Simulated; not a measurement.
# HgAg2I4, a composed functional: a self-consistent calculation at fixed positions

Program: an electronic-structure code (development build), plane waves with its own PAW datasets. The cell matches entry 1509816 of the Crystallography Open Database, at 1.019 times its volume per atom.

## Input

Lengths are in Å, energies in eV and positions fractional. Keys for the starting density, mixing and convergence are left out.

```yaml
crystal:
  lattice:
    - [0.0, 6.357347, 0.0]
    - [6.357347, 0.0, 0.0]
    - [3.178673, 3.178673, -6.356844]
  atoms:
    - { symbol: Hg, position: [0.0, 0.0, 0.0] }
    - { symbol: Ag, position: [0.5, 0.5, 0.0] }
    - { symbol: I, position: [0.37, 0.39, 0.74] }
    - { symbol: I, position: [0.61, 0.11, 0.26] }
    - { symbol: I, position: [0.89, 0.87, 0.74] }
    - { symbol: I, position: [0.13, 0.63, 0.26] }
    - { symbol: Ag, position: [0.75, 0.25, 0.5] }
kpoints:
  mp_grid: { grid: [3, 3, 3], shift: [0.0, 0.0, 0.0] }
magnetization:
  spin_polarized: false
scf:
  occupations: { method: fermi_dirac }
  lower_state_search: "off"
hamiltonian:
  pseudopotentials: { kind: paw }
  xc: { exchange: { rpbe: 0.21, rpw86: 0.79 }, correlation: vwn5 }
basis:
  ecutwfc: 420
```

## Result

- Free energy: -59814.7018 eV per cell, -8544.9574 eV per atom (its zero depends on the PAW datasets)
- Energy extrapolated to zero smearing: -59814.7016 eV per cell
- Valence electrons: 126
- k-points at the start of the run: 6
- Spin: not polarised

Electrons near each atom are the smooth valence density's integral over a sphere (radii in Å: Hg 1.40, Ag 1.40, I 1.40). The spheres may overlap, only waves up to 11 Å⁻¹ are summed, and the values aren't ionic charges.

| Atom | Electrons |
|---|---|
| Hg 1 | 18.58 |
| Ag 2 | 18.04 |
| I 3 | 15.14 |
| I 4 | 15.14 |
| I 5 | 15.14 |
| I 6 | 15.14 |
| Ag 7 | 18.04 |

Long-wave Fourier components of the smooth valence density, as its integral over the cell times exp(-iG·r), in electrons:

| h k l | d, Å | Re | Im |
|---|---|---|---|
| 0 0 1 | 6.357 | 14.0 | 0.00 |
| 0 1 1 | 5.686 | 0.47 | 14.1 |
| 1 0 1 | 5.686 | 0.47 | -14.1 |
| 0 1 0 | 5.686 | 0.47 | -14.1 |
| 1 0 0 | 5.686 | 0.47 | 14.1 |
| 1 1 1 | 4.495 | 15.5 | 0.00 |
| 1 -1 0 | 4.495 | 15.5 | 0.00 |
| 1 1 0 | 3.670 | 43.0 | 46.8 |
| 1 1 2 | 3.670 | 43.0 | -46.8 |
| 1 -1 1 | 3.670 | 43.0 | 46.8 |
| 1 -1 -1 | 3.670 | 43.0 | -46.8 |
| 0 1 2 | 3.526 | -0.04 | -15.8 |
| 1 0 2 | 3.526 | -0.04 | 15.8 |
| 0 1 -1 | 3.526 | -0.04 | 15.8 |

This state isn't known to be the ground state.
